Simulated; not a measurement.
# Li2O3Pr, BLYP: a self-consistent calculation at fixed positions

Program: an electronic-structure code (development build), plane waves with its own PAW datasets. The cell is disordered. It was generated, and needn't be a real material.

## Input

Lengths are in Å, energies in eV and positions fractional. Keys for the starting density, mixing and convergence are left out.

```yaml
crystal:
  lattice:
    - [3.946871, -0.517575, 0.316782]
    - [0.325339, 4.683696, 0.906727]
    - [-0.316918, 0.92825, 4.670521]
  atoms:
    - { symbol: Li, position: [0.770884, 0.637131, 0.588561] }
    - { symbol: Li, position: [0.870973, 0.161102, 0.208533] }
    - { symbol: O, position: [0.445215, 0.624092, 0.239799] }
    - { symbol: O, position: [0.01078, 0.62746, 0.188884] }
    - { symbol: O, position: [0.377882, 0.30392, 0.161031] }
    - { symbol: Pr, position: [0.305636, 0.069976, 0.747429] }
kpoints:
  mp_grid: { grid: [5, 4, 4], shift: [0.0, 0.0, 0.5] }
magnetization:
  spin_polarized: false
scf:
  occupations: { method: fermi_dirac }
  lower_state_search: "off"
hamiltonian:
  pseudopotentials: { kind: paw }
  xc: blyp
basis:
  ecutwfc: 420
```

## Result

- Free energy: -9068.3471 eV per cell, -1511.3912 eV per atom (its zero depends on the PAW datasets)
- Energy extrapolated to zero smearing: -9068.0985 eV per cell
- Valence electrons: 37
- k-points at the start of the run: 40
- Spin: not polarised

Electrons near each atom are the smooth valence density's integral over a sphere (radii in Å: Li 1.40, O 0.95, Pr 1.40). The spheres may overlap, only waves up to 11 Å⁻¹ are summed, and the values aren't ionic charges.

| Atom | Electrons |
|---|---|
| Li 1 | 2.77 |
| Li 2 | 2.96 |
| O 3 | 5.45 |
| O 4 | 5.46 |
| O 5 | 5.53 |
| Pr 6 | 10.39 |

Long-wave Fourier components of the smooth valence density, as its integral over the cell times exp(-iG·r), in electrons:

| h k l | d, Å | Re | Im |
|---|---|---|---|
| 0 1 0 | 4.435 | -1.61 | -1.37 |
| 0 0 1 | 4.431 | 3.69 | -7.24 |
| 1 0 0 | 3.989 | -4.18 | -9.01 |
| 0 1 1 | 3.954 | 2.42 | 10.7 |
| 1 -1 0 | 3.031 | 3.90 | -6.38 |
| 1 0 1 | 2.970 | 1.09 | -3.27 |
| 1 0 -1 | 2.959 | -1.30 | -2.68 |
| 1 1 0 | 2.905 | -4.44 | 0.29 |
| 1 -1 -1 | 2.858 | -7.20 | 0.26 |
| 1 1 1 | 2.760 | 7.98 | -1.73 |
| 0 1 -1 | 2.677 | -3.03 | -11.7 |
| 0 2 1 | 2.366 | -4.32 | 6.41 |
| 0 1 2 | 2.364 | -0.72 | 3.99 |
| 1 -1 1 | 2.252 | 4.71 | -0.45 |

This state isn't known to be the ground state.
